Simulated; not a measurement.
# ScSnNi2, r2SCAN: a self-consistent calculation at fixed positions

Program: an electronic-structure code (development build), plane waves with its own PAW datasets. The cell is a known structure type with other elements put in, at an estimated volume. It was generated, and needn't be a real material.

## Input

Lengths are in Å, energies in eV and positions fractional. Keys for the starting density, mixing and convergence are left out.

```yaml
crystal:
  lattice:
    - [0.0, 3.161474, 3.161474]
    - [3.161474, 0.0, 3.161474]
    - [3.161474, 3.161474, 0.0]
  atoms:
    - { symbol: Sc, position: [0.5, 0.5, 0.5] }
    - { symbol: Sn, position: [0.0, 0.0, 0.0] }
    - { symbol: Ni, position: [0.25, 0.25, 0.25] }
    - { symbol: Ni, position: [0.75, 0.75, 0.75] }
kpoints:
  mp_grid: { grid: [5, 5, 5], shift: [0.0, 0.0, 0.0] }
magnetization:
  spin_polarized: false
scf:
  occupations: { method: fermi_dirac, width: 0.0225 }
  lower_state_search: "off"
hamiltonian:
  pseudopotentials: { kind: paw }
  xc: r2scan
basis:
  ecutwfc: 500
```

## Result

- Free energy: -19871.8728 eV per cell, -4967.9682 eV per atom (its zero depends on the PAW datasets)
- Energy extrapolated to zero smearing: -19871.8690 eV per cell
- Valence electrons: 61
- k-points at the start of the run: 10
- Spin: not polarised

Electrons near each atom are the smooth valence density's integral over a sphere (radii in Å: Sc 1.40, Sn 1.40, Ni 1.38). The spheres may overlap, only waves up to 11 Å⁻¹ are summed, and the values aren't ionic charges.

| Atom | Electrons |
|---|---|
| Sc 1 | 9.63 |
| Sn 2 | 12.40 |
| Ni 3 | 17.71 |
| Ni 4 | 17.71 |

Long-wave Fourier components of the smooth valence density, as its integral over the cell times exp(-iG·r), in electrons:

| h k l | d, Å | Re | Im |
|---|---|---|---|
| 0 0 1 | 3.651 | 2.16 | 0.00 |
| 0 1 0 | 3.651 | 2.16 | 0.00 |
| 1 0 0 | 3.651 | 2.16 | 0.00 |
| 1 1 1 | 3.651 | 2.16 | 0.00 |
| 0 1 1 | 3.162 | -12.9 | 0.00 |
| 1 0 1 | 3.162 | -12.9 | 0.00 |
| 1 1 0 | 3.162 | -12.9 | 0.00 |
| 0 1 -1 | 2.236 | 33.5 | 0.00 |
| 1 0 -1 | 2.236 | 33.5 | 0.00 |
| 1 1 2 | 2.236 | 33.5 | 0.00 |
| 1 2 1 | 2.236 | 33.5 | 0.00 |
| 1 -1 0 | 2.236 | 33.5 | 0.00 |
| 2 1 1 | 2.236 | 33.5 | 0.00 |
| 0 1 2 | 1.906 | 1.09 | 0.00 |

This state isn't known to be the ground state.
